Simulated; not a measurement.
# Li4In4S8Y, r2SCAN: a self-consistent calculation at fixed positions

Program: an electronic-structure code (development build), plane waves with its own PAW datasets. The cell is a crystal's, with a point defect. It was generated, and needn't be a real material.

## Input

Lengths are in Å, energies in eV and positions fractional. Keys for the starting density, mixing and convergence are left out.

```yaml
crystal:
  lattice:
    - [6.88259, 0.029281, 0.122554]
    - [0.031149, 7.197761, -0.111139]
    - [0.152388, -0.129907, 8.436557]
  atoms:
    - { symbol: Li, position: [0.584499, 0.088917, 0.379641] }
    - { symbol: Li, position: [0.56444, 0.593768, 0.115276] }
    - { symbol: Li, position: [0.075061, 0.910533, 0.602079] }
    - { symbol: Li, position: [0.081209, 0.434377, 0.884067] }
    - { symbol: In, position: [0.071031, 0.421394, 0.366716] }
    - { symbol: In, position: [0.08205, 0.913306, 0.139523] }
    - { symbol: In, position: [0.549486, 0.589874, 0.594143] }
    - { symbol: In, position: [0.563831, 0.09359, 0.861423] }
    - { symbol: S, position: [0.178139, 0.593055, 0.122427] }
    - { symbol: S, position: [0.191361, 0.079579, 0.38199] }
    - { symbol: S, position: [0.654722, 0.41097, 0.866501] }
    - { symbol: S, position: [0.700004, 0.900225, 0.626904] }
    - { symbol: S, position: [0.668503, 0.411525, 0.396278] }
    - { symbol: S, position: [0.698483, 0.92948, 0.140718] }
    - { symbol: S, position: [0.169189, 0.577909, 0.61781] }
    - { symbol: S, position: [0.171129, 0.069811, 0.862832] }
    - { symbol: "Y", position: [0.357326, 0.324464, 0.029827] }
kpoints:
  mp_grid: { grid: [3, 3, 2], shift: [0.0, 0.0, 0.0] }
magnetization:
  spin_polarized: false
scf:
  occupations: { method: cold, width: 0.0394 }
  lower_state_search: "off"
hamiltonian:
  pseudopotentials: { kind: paw }
  xc: r2scan
basis:
  ecutwfc: 500
```

## Result

- Free energy: -34386.0805 eV per cell, -2022.7106 eV per atom (its zero depends on the PAW datasets)
- Energy extrapolated to zero smearing: -34386.0807 eV per cell
- Valence electrons: 123
- k-points at the start of the run: 10
- Spin: not polarised

Electrons near each atom are the smooth valence density's integral over a sphere (radii in Å: Li 1.40, In 1.40, S 1.32, Y 1.40). The spheres may overlap, only waves up to 11 Å⁻¹ are summed, and the values aren't ionic charges.

| Atom | Electrons |
|---|---|
| Li 1 | 2.72 |
| Li 2 | 2.66 |
| Li 3 | 2.72 |
| Li 4 | 2.73 |
| In 5 | 11.45 |
| In 6 | 11.45 |
| In 7 | 11.54 |
| In 8 | 11.66 |
| S 9 | 5.59 |
| S 10 | 5.32 |
| S 11 | 5.47 |
| S 12 | 5.32 |
| S 13 | 5.44 |
| S 14 | 5.24 |
| S 15 | 5.32 |
| S 16 | 5.32 |
| Y 17 | 9.31 |

Long-wave Fourier components of the smooth valence density, as its integral over the cell times exp(-iG·r), in electrons:

| h k l | d, Å | Re | Im |
|---|---|---|---|
| 0 0 1 | 8.430 | 5.22 | -3.44 |
| 0 1 0 | 7.195 | -4.10 | -7.19 |
| 1 0 0 | 6.879 | -6.58 | -9.64 |
| 0 1 -1 | 5.559 | 15.4 | -9.88 |
| 1 0 1 | 5.426 | -14.5 | -27.7 |
| 0 1 1 | 5.391 | 16.3 | -7.18 |
| 1 0 -1 | 5.238 | 6.77 | 13.2 |
| 1 1 0 | 4.996 | -0.85 | 10.4 |
| 1 -1 0 | 4.949 | 7.62 | -2.39 |
| 1 -1 1 | 4.359 | 1.23 | -13.1 |
| 1 1 1 | 4.306 | 0.33 | 16.5 |
| 1 1 -1 | 4.289 | 0.56 | 16.3 |
| 0 0 2 | 4.215 | 7.33 | -1.71 |
| 1 -1 -1 | 4.182 | 0.55 | -9.63 |

This state isn't known to be the ground state.
